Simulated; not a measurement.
# I2O2Cl2, PBE with spin-orbit coupling: a self-consistent calculation at fixed positions

Program: an electronic-structure code (development build), plane waves with its own PAW datasets. The cell is strained, with displaced atoms. It was generated, and needn't be a real material.

## Input

Lengths are in Å, energies in eV and positions fractional. Keys for the starting density, mixing and convergence are left out.

```yaml
crystal:
  lattice:
    - [3.953977, 0.106267, -0.126614]
    - [0.092098, 3.47798, -0.080387]
    - [-0.25167, -0.184368, 8.276117]
  atoms:
    - { symbol: I, position: [0.99123, 0.518475, 0.116042] }
    - { symbol: I, position: [0.506836, 0.000219, 0.869647] }
    - { symbol: O, position: [0.019913, 0.995832, 0.965184] }
    - { symbol: O, position: [0.49498, 0.484783, 0.028459] }
    - { symbol: Cl, position: [0.009314, 0.992868, 0.357771] }
    - { symbol: Cl, position: [0.508075, 0.478945, 0.655114] }
kpoints:
  mp_grid: { grid: [5, 5, 2], shift: [0.0, 0.5, 0.5] }
magnetization:
  noncollinear: true
  spin_orbit: true
scf:
  occupations: { method: fermi_dirac, width: 0.0718 }
hamiltonian:
  pseudopotentials: { kind: paw_fr }
  xc: pbe
basis:
  ecutwfc: 420
```

## Result

- Free energy: -18314.7251 eV per cell, -3052.4542 eV per atom (its zero depends on the PAW datasets)
- Energy extrapolated to zero smearing: -18314.6985 eV per cell
- Valence electrons: 60
- k-points at the start of the run: 25
- Spin: spinor wavefunctions, with every site's spin moment under 0.01 μB

Electrons near each atom are the smooth valence density's integral over a sphere (radii in Å: I 1.40, O 0.95, Cl 1.28). The spheres may overlap, only waves up to 11 Å⁻¹ are summed, and the values aren't ionic charges.

| Atom | Electrons |
|---|---|
| I 1 | 15.31 |
| I 2 | 15.35 |
| O 3 | 5.76 |
| O 4 | 5.77 |
| Cl 5 | 6.20 |
| Cl 6 | 6.27 |

Long-wave Fourier components of the smooth valence density, as its integral over the cell times exp(-iG·r), in electrons:

| h k l | d, Å | Re | Im |
|---|---|---|---|
| 0 0 1 | 8.258 | 25.8 | 1.50 |
| 0 0 2 | 4.129 | 7.09 | 0.73 |
| 1 0 0 | 3.944 | -0.01 | 0.37 |
| 1 0 -1 | 3.646 | 0.55 | 21.3 |
| 1 0 1 | 3.478 | 0.15 | -20.3 |
| 0 1 0 | 3.472 | 0.17 | 0.60 |
| 0 1 -1 | 3.251 | -2.16 | -9.62 |
| 0 1 1 | 3.153 | 0.35 | 11.0 |
| 1 0 -2 | 2.943 | 1.47 | 9.20 |
| 1 0 2 | 2.769 | 2.59 | -10.1 |
| 0 0 3 | 2.753 | 0.17 | -2.01 |
| 0 1 -2 | 2.715 | -1.65 | -27.0 |
| 1 1 0 | 2.675 | -4.25 | 1.24 |
| 0 1 2 | 2.603 | -0.92 | 25.9 |

This state isn't known to be the ground state.
